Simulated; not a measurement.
# I2Be2O2, r2SCAN with spin-orbit coupling: a self-consistent calculation at fixed positions

Program: an electronic-structure code (development build), plane waves with its own PAW datasets. The cell is a known structure type with other elements put in, at an estimated volume. It was generated, and needn't be a real material.

## Input

Lengths are in Å, energies in eV and positions fractional. Keys for the starting density, mixing and convergence are left out.

```yaml
crystal:
  lattice:
    - [3.62334, 0.0, 0.0]
    - [0.0, 3.62334, 0.0]
    - [0.0, 0.0, 8.314442]
  atoms:
    - { symbol: I, position: [0.25, 0.25, 0.649] }
    - { symbol: I, position: [0.75, 0.75, 0.351] }
    - { symbol: Be, position: [0.25, 0.25, 0.206] }
    - { symbol: Be, position: [0.75, 0.75, 0.794] }
    - { symbol: O, position: [0.75, 0.25, 0.0] }
    - { symbol: O, position: [0.25, 0.75, 0.0] }
kpoints:
  mp_grid: { grid: [5, 5, 2], shift: [0.5, 0.5, 0.0] }
magnetization:
  noncollinear: true
  spin_orbit: true
scf:
  occupations: { method: fermi_dirac, width: 0.0307 }
hamiltonian:
  pseudopotentials: { kind: paw_fr }
  xc: r2scan
total_charge: -2
basis:
  ecutwfc: 500
```

## Result

- Free energy: -16332.2664 eV per cell, -2722.0444 eV per atom (its zero depends on the PAW datasets)
- Energy extrapolated to zero smearing: -16332.2573 eV per cell
- Valence electrons: 52
- k-points at the start of the run: 12
- Spin: spinor wavefunctions, with every site's spin moment under 0.01 μB

Electrons near each atom are the smooth valence density's integral over a sphere (radii in Å: I 1.40, Be 1.31, O 0.95). The spheres may overlap, only waves up to 11 Å⁻¹ are summed, and the values aren't ionic charges.

| Atom | Electrons |
|---|---|
| I 1 | 15.34 |
| I 2 | 15.34 |
| Be 3 | 1.30 |
| Be 4 | 1.30 |
| O 5 | 5.42 |
| O 6 | 5.42 |

Long-wave Fourier components of the smooth valence density, as its integral over the cell times exp(-iG·r), in electrons:

| h k l | d, Å | Re | Im |
|---|---|---|---|
| 0 0 1 | 8.314 | -5.93 | 0.00 |
| 0 0 2 | 4.157 | 1.55 | 0.00 |
| 0 1 1 | 3.322 | 16.6 | 0.00 |
| 0 1 -1 | 3.322 | -16.6 | 0.00 |
| 1 0 1 | 3.322 | 16.6 | 0.00 |
| 1 0 -1 | 3.322 | -16.6 | 0.00 |
| 0 0 3 | 2.772 | 26.1 | 0.00 |
| 0 1 2 | 2.732 | -17.9 | 0.00 |
| 0 1 -2 | 2.732 | 17.9 | 0.00 |
| 1 0 2 | 2.732 | -17.9 | 0.00 |
| 1 0 -2 | 2.732 | 17.9 | 0.00 |
| 1 1 0 | 2.562 | -9.97 | 0.00 |
| 1 -1 0 | 2.562 | 9.97 | 0.00 |
| 1 1 1 | 2.449 | 17.4 | 0.00 |

A later search on this cell and these settings reached a state 48 meV per atom lower, so the state above isn't the ground state.
